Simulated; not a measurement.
# O8Nb2La2, PBE: a self-consistent calculation at fixed positions

Program: an electronic-structure code (development build), plane waves with its own PAW datasets. The cell is disordered. It was generated, and needn't be a real material.

## Input

Lengths are in Å, energies in eV and positions fractional. Keys for the starting density, mixing and convergence are left out.

```yaml
crystal:
  lattice:
    - [5.192193, -0.693843, -0.836746]
    - [0.432307, 4.694916, 0.358136]
    - [-0.688352, -1.096456, 6.961379]
  atoms:
    - { symbol: O, position: [0.249425, 0.549829, 0.370625] }
    - { symbol: O, position: [0.392365, 0.325824, 0.703712] }
    - { symbol: O, position: [0.568176, 0.943048, 0.994993] }
    - { symbol: O, position: [0.138342, 0.8323, 0.797034] }
    - { symbol: Nb, position: [0.970564, 0.270104, 0.50253] }
    - { symbol: Nb, position: [0.848334, 0.718737, 0.25859] }
    - { symbol: La, position: [0.394893, 0.052173, 0.306131] }
    - { symbol: La, position: [0.983827, 0.305342, 0.935854] }
    - { symbol: O, position: [0.494224, 0.533825, 0.925482] }
    - { symbol: O, position: [0.695846, 0.978203, 0.640709] }
    - { symbol: O, position: [0.826469, 0.794973, 0.934501] }
    - { symbol: O, position: [0.828834, 0.655395, 0.67309] }
kpoints:
  mp_grid: { grid: [4, 4, 3], shift: [0.0, 0.5, 0.0] }
magnetization:
  spin_polarized: false
scf:
  occupations: { method: fermi_dirac }
  lower_state_search: "off"
hamiltonian:
  pseudopotentials: { kind: paw }
  xc: pbe
basis:
  ecutwfc: 420
```

## Result

- Free energy: -26128.2857 eV per cell, -2177.3571 eV per atom (its zero depends on the PAW datasets)
- Energy extrapolated to zero smearing: -26128.1457 eV per cell
- Valence electrons: 96
- k-points at the start of the run: 24
- Spin: not polarised

Electrons near each atom are the smooth valence density's integral over a sphere (radii in Å: O 0.95, Nb 1.40, La 1.40). The spheres may overlap, only waves up to 11 Å⁻¹ are summed, and the values aren't ionic charges.

| Atom | Electrons |
|---|---|
| O 1 | 5.54 |
| O 2 | 5.38 |
| O 3 | 5.42 |
| O 4 | 5.35 |
| Nb 5 | 11.21 |
| Nb 6 | 11.25 |
| La 7 | 8.31 |
| La 8 | 8.22 |
| O 9 | 5.36 |
| O 10 | 5.45 |
| O 11 | 5.50 |
| O 12 | 5.40 |

Long-wave Fourier components of the smooth valence density, as its integral over the cell times exp(-iG·r), in electrons:

| h k l | d, Å | Re | Im |
|---|---|---|---|
| 0 0 1 | 6.854 | -1.10 | 5.39 |
| 1 0 0 | 5.148 | 9.40 | 9.95 |
| 0 1 0 | 4.697 | -0.13 | 5.76 |
| 1 0 -1 | 4.680 | -3.76 | 3.62 |
| 0 1 -1 | 4.075 | -1.88 | 10.9 |
| 1 0 1 | 3.717 | -9.10 | 3.86 |
| 0 1 1 | 3.700 | 5.14 | 9.13 |
| 1 -1 0 | 3.607 | 6.08 | 4.52 |
| 0 0 2 | 3.427 | -1.59 | 11.3 |
| 1 1 0 | 3.347 | -16.7 | 5.71 |
| 1 1 -1 | 3.319 | 2.84 | -8.09 |
| 1 -1 -1 | 3.311 | 6.59 | -7.87 |
| 1 0 -2 | 3.225 | -7.49 | 2.52 |
| 1 -1 1 | 3.084 | 3.32 | 1.63 |

This state isn't known to be the ground state.
